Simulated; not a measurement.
# InLi2, a composed functional: a self-consistent calculation at fixed positions

Program: an electronic-structure code (development build), plane waves with its own PAW datasets. The cell is a crystal's, with a point defect. It was generated, and needn't be a real material.

## Input

Lengths are in Å, energies in eV and positions fractional. Keys for the starting density, mixing and convergence are left out.

```yaml
crystal:
  lattice:
    - [-0.03473, 3.332378, 3.303844]
    - [3.364566, -0.017519, 3.286633]
    - [3.346811, 3.297412, 0.000236]
  atoms:
    - { symbol: In, position: [0.938645, 0.939629, 0.025715] }
    - { symbol: Li, position: [0.241822, 0.248808, 0.252322] }
    - { symbol: Li, position: [0.564315, 0.485708, 0.4474] }
kpoints:
  mp_grid: { grid: [5, 5, 5], shift: [0.5, 0.0, 0.0] }
magnetization:
  spin_polarized: false
scf:
  occupations: { method: fermi_dirac, width: 0.0709 }
  lower_state_search: "off"
hamiltonian:
  pseudopotentials: { kind: paw }
  xc: { exchange: { pbe: 0.15, b88: 0.85 }, correlation: lyp }
basis:
  ecutwfc: 420
```

## Result

- Free energy: -6020.7476 eV per cell, -2006.9159 eV per atom (its zero depends on the PAW datasets)
- Energy extrapolated to zero smearing: -6020.7335 eV per cell
- Valence electrons: 19
- k-points at the start of the run: 63
- Spin: not polarised

Electrons near each atom are the smooth valence density's integral over a sphere (radii in Å: In 1.40, Li 1.40). The spheres may overlap, only waves up to 11 Å⁻¹ are summed, and the values aren't ionic charges.

| Atom | Electrons |
|---|---|
| In 1 | 11.43 |
| Li 2 | 2.67 |
| Li 3 | 2.50 |

Long-wave Fourier components of the smooth valence density, as its integral over the cell times exp(-iG·r), in electrons:

| h k l | d, Å | Re | Im |
|---|---|---|---|
| 1 0 0 | 3.878 | 6.67 | 2.22 |
| 0 1 0 | 3.852 | 6.41 | 1.15 |
| 1 1 1 | 3.826 | 5.35 | 7.23 |
| 0 0 1 | 3.825 | 6.99 | -4.21 |
| 0 1 1 | 3.373 | 7.89 | 2.60 |
| 1 0 1 | 3.323 | 7.94 | 1.60 |
| 1 1 0 | 3.295 | 5.69 | 4.91 |
| 1 -1 0 | 2.386 | 8.90 | -0.66 |
| 1 0 -1 | 2.363 | 7.79 | 2.08 |
| 1 2 1 | 2.351 | 6.45 | 5.11 |
| 1 1 2 | 2.349 | 8.47 | 3.11 |
| 2 1 1 | 2.346 | 6.27 | 4.42 |
| 0 1 -1 | 2.334 | 8.10 | 2.63 |
| 1 -1 -1 | 2.039 | 3.66 | 3.41 |

This state isn't known to be the ground state.
